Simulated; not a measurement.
# Ca2Mo2O8, LDA: a self-consistent calculation at fixed positions

Program: an electronic-structure code (development build), plane waves with its own PAW datasets. The cell is strained, with displaced atoms. It was generated, and needn't be a real material.

## Input

Lengths are in Å, energies in eV and positions fractional. Keys for the starting density, mixing and convergence are left out.

```yaml
crystal:
  lattice:
    - [-2.66182245, 5.52549508, 2.84406589]
    - [2.46679785, -5.3377885, 2.3417831]
    - [2.71008786, 5.36035267, -2.447526]
  atoms:
    - { symbol: Ca, position: [0.63118705, 0.22732942, 0.82645331] }
    - { symbol: Ca, position: [0.38556465, 0.74469047, 0.1357621] }
    - { symbol: Mo, position: [0.11629735, 0.26190749, 0.3288582], spin: 2.0 }
    - { symbol: Mo, position: [0.90410937, 0.76020516, 0.60593414], spin: 2.0 }
    - { symbol: O, position: [0.19570914, 0.16385106, 0.89567786] }
    - { symbol: O, position: [0.75339083, 0.39158579, 0.55182689] }
    - { symbol: O, position: [0.82207345, 0.85964086, 0.11044576] }
    - { symbol: O, position: [0.25088844, 0.5883305, 0.42485304] }
    - { symbol: O, position: [0.06533237, 0.34381788, 0.7260971] }
    - { symbol: O, position: [0.41613051, 0.19353532, 0.21026933] }
    - { symbol: O, position: [0.97001732, 0.67424554, 0.28272517] }
    - { symbol: O, position: [0.59374485, 0.79406032, 0.76036014] }
kpoints:
  mp_grid: { grid: [4, 5, 4], shift: [0.0, 0.0, 0.5] }
magnetization:
  spin_polarized: true
scf:
  occupations: { method: methfessel_paxton, width: 0.0291 }
hamiltonian:
  pseudopotentials: { kind: paw }
  xc: lda
basis:
  ecutwfc: 420
```

## Result

- Free energy: -17665.0469 eV per cell, -1472.0872 eV per atom (its zero depends on the PAW datasets)
- Energy extrapolated to zero smearing: -17665.0469 eV per cell
- Valence electrons: 96
- k-points at the start of the run: 40
- Spin: collinear, with every site's spin moment under 0.01 μB

Electrons near each atom are the smooth valence density's integral over a sphere (radii in Å: Ca 1.40, Mo 1.40, O 0.95). The spheres may overlap, only waves up to 11 Å⁻¹ are summed, and the values aren't ionic charges.

| Atom | Electrons |
|---|---|
| Ca 1 | 8.60 |
| Ca 2 | 8.69 |
| Mo 3 | 16.62 |
| Mo 4 | 14.75 |
| O 5 | 5.80 |
| O 6 | 6.03 |
| O 7 | 5.97 |
| O 8 | 7.15 |
| O 9 | 5.53 |
| O 10 | 5.52 |
| O 11 | 5.73 |
| O 12 | 5.55 |

Long-wave Fourier components of the smooth valence density, as its integral over the cell times exp(-iG·r), in electrons:

| h k l | d, Å | Re | Im |
|---|---|---|---|
| 1 -1 1 | 5.432 | 5.35 | 1.44 |
| 1 0 0 | 4.807 | 11.0 | -1.53 |
| 0 0 1 | 4.690 | -6.14 | -2.30 |
| 1 -1 0 | 4.646 | 6.38 | 2.24 |
| 0 1 -1 | 4.542 | 10.9 | -3.97 |
| 1 0 -1 | 3.767 | 1.94 | -0.66 |
| 0 1 0 | 3.553 | -3.54 | -0.63 |
| 2 -1 0 | 3.162 | 29.8 | -3.30 |
| 2 -1 1 | 3.073 | -1.38 | -0.10 |
| 1 0 1 | 3.057 | -26.7 | -4.22 |
| 0 1 -2 | 3.034 | -24.4 | 8.86 |
| 1 -1 2 | 2.983 | -6.70 | -6.16 |
| 2 -2 1 | 2.949 | 12.5 | 3.84 |
| 1 -2 1 | 2.897 | 25.1 | 3.17 |

This state isn't known to be the ground state.
